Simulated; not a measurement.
# Sr3Bi3Lu3, HSE06: a self-consistent calculation at fixed positions

Program: an electronic-structure code (development build), plane waves with its own PAW datasets. The cell is a known structure type with other elements put in, at an estimated volume. It was generated, and needn't be a real material.

## Input

Lengths are in Å, energies in eV and positions fractional. Keys for the starting density, mixing and convergence are left out.

```yaml
crystal:
  lattice:
    - [4.199389, 7.27355, 0.0]
    - [-4.199389, 7.27355, 0.0]
    - [0.0, 0.0, 4.977089]
  atoms:
    - { symbol: Sr, position: [0.4195, 0.5805, 0.0] }
    - { symbol: Sr, position: [0.5805, 0.0, 0.0] }
    - { symbol: Sr, position: [0.0, 0.4195, 0.0] }
    - { symbol: Bi, position: [0.0, 0.0, 0.0] }
    - { symbol: Lu, position: [0.241, 0.0, 0.5] }
    - { symbol: Lu, position: [0.0, 0.759, 0.5] }
    - { symbol: Lu, position: [0.759, 0.241, 0.5] }
    - { symbol: Bi, position: [0.6667, 0.6666, 0.5] }
    - { symbol: Bi, position: [0.3333, 0.3334, 0.5] }
kpoints:
  mp_grid: { grid: [2, 2, 2], shift: [0, 0, 0] }
magnetization:
  spin_polarized: false
scf:
  occupations: { method: fermi_dirac, width: 0.0164 }
hamiltonian:
  pseudopotentials: { kind: paw }
  xc: hse06
basis:
  ecutwfc: 420
```

## Result

The hybrid ran on the mesh above. Its free energy and density were then corrected to a 3×3×4 mesh, by adding the change that a PBE run showed between the two meshes.

- Free energy: -92042.9163 eV per cell, -10226.9907 eV per atom (its zero depends on the PAW datasets)
- Valence electrons: 150
- k-points at the start of the run: 6
- Spin: not polarised

Electrons near each atom are the smooth valence density's integral over a sphere (radii in Å: Sr 1.40, Bi 1.40, Lu 1.40). The spheres may overlap, only waves up to 11 Å⁻¹ are summed, and the values aren't ionic charges.

| Atom | Electrons |
|---|---|
| Sr 1 | 8.01 |
| Sr 2 | 8.01 |
| Sr 3 | 8.01 |
| Bi 4 | 12.98 |
| Lu 5 | 22.73 |
| Lu 6 | 22.73 |
| Lu 7 | 22.73 |
| Bi 8 | 12.99 |
| Bi 9 | 12.99 |

Long-wave Fourier components of the smooth valence density, as its integral over the cell times exp(-iG·r), in electrons:

| h k l | d, Å | Re | Im |
|---|---|---|---|
| 0 1 0 | 7.274 | 19.3 | 0.00 |
| 1 0 0 | 7.274 | 19.3 | 0.00 |
| 1 1 0 | 7.274 | 19.3 | 0.00 |
| 0 0 1 | 4.977 | -54.1 | 0.00 |
| 1 2 0 | 4.199 | 6.51 | -26.1 |
| 1 -1 0 | 4.199 | 6.51 | -26.1 |
| 2 1 0 | 4.199 | 6.51 | 26.1 |
| 0 1 1 | 4.107 | -5.97 | 0.00 |
| 0 1 -1 | 4.107 | -5.97 | 0.00 |
| 1 0 1 | 4.107 | -5.98 | 0.00 |
| 1 0 -1 | 4.107 | -5.98 | 0.00 |
| 1 1 1 | 4.107 | -5.98 | 0.00 |
| 1 1 -1 | 4.107 | -5.98 | 0.00 |
| 0 2 0 | 3.637 | -7.08 | 0.00 |

This state isn't known to be the ground state.
